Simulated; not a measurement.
# Si4Eu2, PBE: a self-consistent calculation at fixed positions

Program: an electronic-structure code (development build), plane waves with its own PAW datasets. The cell matches entry 1524978 of the Crystallography Open Database, at 1.006 times its volume per atom.

## Input

Lengths are in Å, energies in eV and positions fractional. Keys for the starting density, mixing and convergence are left out.

```yaml
crystal:
  lattice:
    - [2.02999473, 3.51604907, 0.0]
    - [6.0899842, -3.51604907, 0.0]
    - [0.0, 0.0, 4.49083732]
  atoms:
    - { symbol: Si, position: [0.0, 0.3333, 0.5], spin: 0.0 }
    - { symbol: Si, position: [0.5, 0.8333, 0.5], spin: 0.0 }
    - { symbol: Si, position: [0.49995, 0.16665, 0.5], spin: 0.0 }
    - { symbol: Si, position: [0.99995, 0.66665, 0.5], spin: 0.0 }
    - { symbol: Eu, position: [0.0, 0.0, 0.0], spin: 7.0 }
    - { symbol: Eu, position: [0.5, 0.5, 0.0], spin: -7.0 }
kpoints:
  mp_grid: { grid: [5, 3, 4], shift: [0.0, 0.0, 0.5] }
magnetization:
  spin_polarized: true
scf:
  occupations: { method: fermi_dirac, width: 0.0424 }
hamiltonian:
  pseudopotentials: { kind: paw }
  xc: pbe
basis:
  ecutwfc: 420
```

## Result

- Free energy: -20079.1933 eV per cell, -3346.5322 eV per atom (its zero depends on the PAW datasets)
- Energy extrapolated to zero smearing: -20079.1811 eV per cell
- Valence electrons: 50
- k-points at the start of the run: 16
- Spin: collinear
- Total spin moment of the cell: about 0.0 μB

Electrons near each atom are the smooth valence density's integral over a sphere (radii in Å: Si 1.40, Eu 1.40). The spheres may overlap, only waves up to 11 Å⁻¹ are summed, and the values aren't ionic charges. The spin moments are the program's own, from other spheres that don't overlap.

| Atom | Electrons | Spin moment, μB |
|---|---|---|
| Si 1 | 3.53 | 0.01 |
| Si 2 | 3.53 | -0.01 |
| Si 3 | 3.53 | -0.01 |
| Si 4 | 3.53 | 0.01 |
| Eu 5 | 14.81 | 6.69 |
| Eu 6 | 14.81 | -6.69 |

Long-wave Fourier components of the smooth valence density, as its integral over the cell times exp(-iG·r), in electrons:

| h k l | d, Å | Re | Im |
|---|---|---|---|
| 0 0 1 | 4.491 | 16.4 | 0.00 |
| 0 2 0 | 3.516 | 18.8 | 0.00 |
| 1 1 0 | 3.516 | 18.8 | 0.00 |
| 1 -1 0 | 3.516 | 18.8 | 0.00 |
| 0 2 1 | 2.768 | 19.6 | 0.00 |
| 0 2 -1 | 2.768 | 19.6 | 0.00 |
| 1 1 1 | 2.768 | 19.6 | 0.00 |
| 1 1 -1 | 2.768 | 19.6 | 0.00 |
| 1 -1 1 | 2.768 | 19.6 | 0.00 |
| 1 -1 -1 | 2.768 | 19.6 | 0.00 |
| 0 0 2 | 2.245 | 15.0 | 0.00 |
| 1 3 0 | 2.030 | 12.4 | 0.00 |
| 1 -3 0 | 2.030 | 12.4 | 0.00 |
| 2 0 0 | 2.030 | 12.4 | 0.00 |

This state isn't known to be the ground state.
